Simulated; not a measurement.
# Ba2B2O6Mg, a composed functional: a self-consistent calculation at fixed positions

Program: an electronic-structure code (development build), plane waves with its own PAW datasets. The cell is strained, with displaced atoms. It was generated, and needn't be a real material.

## Input

Lengths are in Å, energies in eV and positions fractional. Keys for the starting density, mixing and convergence are left out.

```yaml
crystal:
  lattice:
    - [2.691915, 4.708941, 0.100398]
    - [-2.648521, 4.683887, 0.021121]
    - [0.067242, -3.058634, 5.577966]
  atoms:
    - { symbol: Ba, position: [0.22815, 0.234859, 0.676726] }
    - { symbol: Ba, position: [0.778419, 0.771914, 0.323508] }
    - { symbol: B, position: [0.409142, 0.401209, 0.222114] }
    - { symbol: B, position: [0.597896, 0.577909, 0.767477] }
    - { symbol: O, position: [0.254538, 0.70525, 0.23171] }
    - { symbol: O, position: [0.257355, 0.260072, 0.227051] }
    - { symbol: O, position: [0.707229, 0.258328, 0.226161] }
    - { symbol: O, position: [0.731923, 0.290003, 0.764335] }
    - { symbol: O, position: [0.299504, 0.736325, 0.770419] }
    - { symbol: O, position: [0.74256, 0.738278, 0.76945] }
    - { symbol: Mg, position: [0.993325, 0.006278, 0.003403] }
kpoints:
  mp_grid: { grid: [4, 4, 3], shift: [0.0, 0.5, 0.0] }
magnetization:
  spin_polarized: false
scf:
  occupations: { method: fermi_dirac, width: 0.0116 }
  lower_state_search: "off"
hamiltonian:
  pseudopotentials: { kind: paw }
  xc: { exchange: r2scan, correlation: pbe }
basis:
  ecutwfc: 500
```

## Result

- Free energy: -17596.6295 eV per cell, -1599.6936 eV per atom (its zero depends on the PAW datasets)
- Energy extrapolated to zero smearing: -17596.6295 eV per cell
- Valence electrons: 72
- k-points at the start of the run: 24
- Spin: not polarised

Electrons near each atom are the smooth valence density's integral over a sphere (radii in Å: Ba 1.40, B 1.15, O 0.95, Mg 1.40). The spheres may overlap, only waves up to 11 Å⁻¹ are summed, and the values aren't ionic charges.

| Atom | Electrons |
|---|---|
| Ba 1 | 7.40 |
| Ba 2 | 7.39 |
| B 3 | 5.22 |
| B 4 | 5.33 |
| O 5 | 5.91 |
| O 6 | 5.91 |
| O 7 | 5.92 |
| O 8 | 5.97 |
| O 9 | 5.90 |
| O 10 | 5.88 |
| Mg 11 | 9.28 |

Long-wave Fourier components of the smooth valence density, as the integral over the cell of the density times exp(-iG·r), in electrons:

| h k l | d, Å | Re | Im |
|---|---|---|---|
| 0 0 1 | 5.615 | 7.32 | -0.10 |
| 1 0 0 | 4.535 | 2.57 | 0.38 |
| 1 1 -1 | 4.493 | 2.68 | 0.06 |
| 0 1 0 | 4.444 | 2.07 | -0.55 |
| 1 1 0 | 4.146 | 9.21 | 1.01 |
| 0 1 -1 | 4.075 | 9.57 | 0.09 |
| 1 0 -1 | 4.012 | 9.65 | 1.15 |
| 1 0 1 | 3.185 | 1.48 | -0.71 |
| 1 1 -2 | 3.096 | 1.38 | -0.08 |
| 0 1 1 | 3.094 | 1.80 | -0.90 |
| 0 0 2 | 2.808 | -24.4 | -1.01 |
| 1 1 1 | 2.771 | 18.2 | 0.06 |
| 0 1 -2 | 2.740 | 19.2 | -0.10 |
| 2 1 -1 | 2.711 | 6.35 | 1.18 |

This state isn't known to be the ground state.
